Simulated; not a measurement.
# Li6Ca10, r2SCAN: a self-consistent calculation at fixed positions

Program: an electronic-structure code (development build), plane waves with its own PAW datasets. The cell is a known structure type with other elements put in, at an estimated volume. It was generated, and needn't be a real material.

## Input

Lengths are in Å, energies in eV and positions fractional. Keys for the starting density, mixing and convergence are left out.

```yaml
crystal:
  lattice:
    - [0.0, 7.395043, 0.0]
    - [7.395043, 0.0, 0.0]
    - [3.697521, 3.697521, -7.133289]
  atoms:
    - { symbol: Li, position: [0.25, 0.25, 0.5] }
    - { symbol: Li, position: [0.75, 0.75, 0.5] }
    - { symbol: Ca, position: [0.81805, 0.31805, 0.72004] }
    - { symbol: Ca, position: [0.31805, 0.46191, 0.72004] }
    - { symbol: Ca, position: [0.46191, 0.96191, 0.72004] }
    - { symbol: Ca, position: [0.96191, 0.81805, 0.72004] }
    - { symbol: Ca, position: [0.68195, 0.53809, 0.27996] }
    - { symbol: Ca, position: [0.18195, 0.68195, 0.27996] }
    - { symbol: Ca, position: [0.03809, 0.18195, 0.27996] }
    - { symbol: Ca, position: [0.53809, 0.03809, 0.27996] }
    - { symbol: Li, position: [0.882, 0.382, 0.0] }
    - { symbol: Li, position: [0.382, 0.118, 0.0] }
    - { symbol: Li, position: [0.118, 0.618, 0.0] }
    - { symbol: Li, position: [0.618, 0.882, 0.0] }
    - { symbol: Ca, position: [0.0, 0.0, 0.0] }
    - { symbol: Ca, position: [0.5, 0.5, 0.0] }
kpoints:
  mp_grid: { grid: [3, 3, 3], shift: [0.0, 0.0, 0.5] }
magnetization:
  spin_polarized: false
scf:
  occupations: { method: fermi_dirac }
  lower_state_search: "off"
hamiltonian:
  pseudopotentials: { kind: paw }
  xc: r2scan
basis:
  ecutwfc: 500
```

## Result

- Free energy: -19441.9508 eV per cell, -1215.1219 eV per atom (its zero depends on the PAW datasets)
- Energy extrapolated to zero smearing: -19441.7626 eV per cell
- Valence electrons: 118
- k-points at the start of the run: 6
- Spin: not polarised

Electrons near each atom are the smooth valence density's integral over a sphere (radii in Å: Li 1.40, Ca 1.40). The spheres may overlap, only waves up to 11 Å⁻¹ are summed, and the values aren't ionic charges.

| Atom | Electrons |
|---|---|
| Li 1 | 2.72 |
| Li 2 | 2.72 |
| Ca 3 | 8.45 |
| Ca 4 | 8.45 |
| Ca 5 | 8.45 |
| Ca 6 | 8.45 |
| Ca 7 | 8.45 |
| Ca 8 | 8.45 |
| Ca 9 | 8.45 |
| Ca 10 | 8.45 |
| Li 11 | 2.91 |
| Li 12 | 2.91 |
| Li 13 | 2.91 |
| Li 14 | 2.91 |
| Ca 15 | 8.57 |
| Ca 16 | 8.57 |

Long-wave Fourier components of the smooth valence density, as its integral over the cell times exp(-iG·r), in electrons:

| h k l | d, Å | Re | Im |
|---|---|---|---|
| 0 0 1 | 7.133 | 9.91 | 0.00 |
| 1 1 1 | 5.229 | 3.34 | 0.00 |
| 1 -1 0 | 5.229 | 3.34 | 0.00 |
| 1 1 0 | 4.217 | 6.75 | 0.00 |
| 1 -1 1 | 4.217 | 6.75 | 0.00 |
| 1 -1 -1 | 4.217 | 6.75 | 0.00 |
| 1 1 2 | 4.217 | 6.75 | 0.00 |
| 0 2 1 | 3.697 | -14.2 | 0.00 |
| 2 0 1 | 3.697 | -14.2 | 0.00 |
| 0 0 2 | 3.567 | -22.2 | 0.00 |
| 0 2 0 | 3.283 | 14.0 | 0.00 |
| 2 0 0 | 3.283 | 14.0 | 0.00 |
| 0 2 2 | 3.283 | 14.0 | 0.00 |
| 2 0 2 | 3.283 | 14.0 | 0.00 |

This state isn't known to be the ground state.
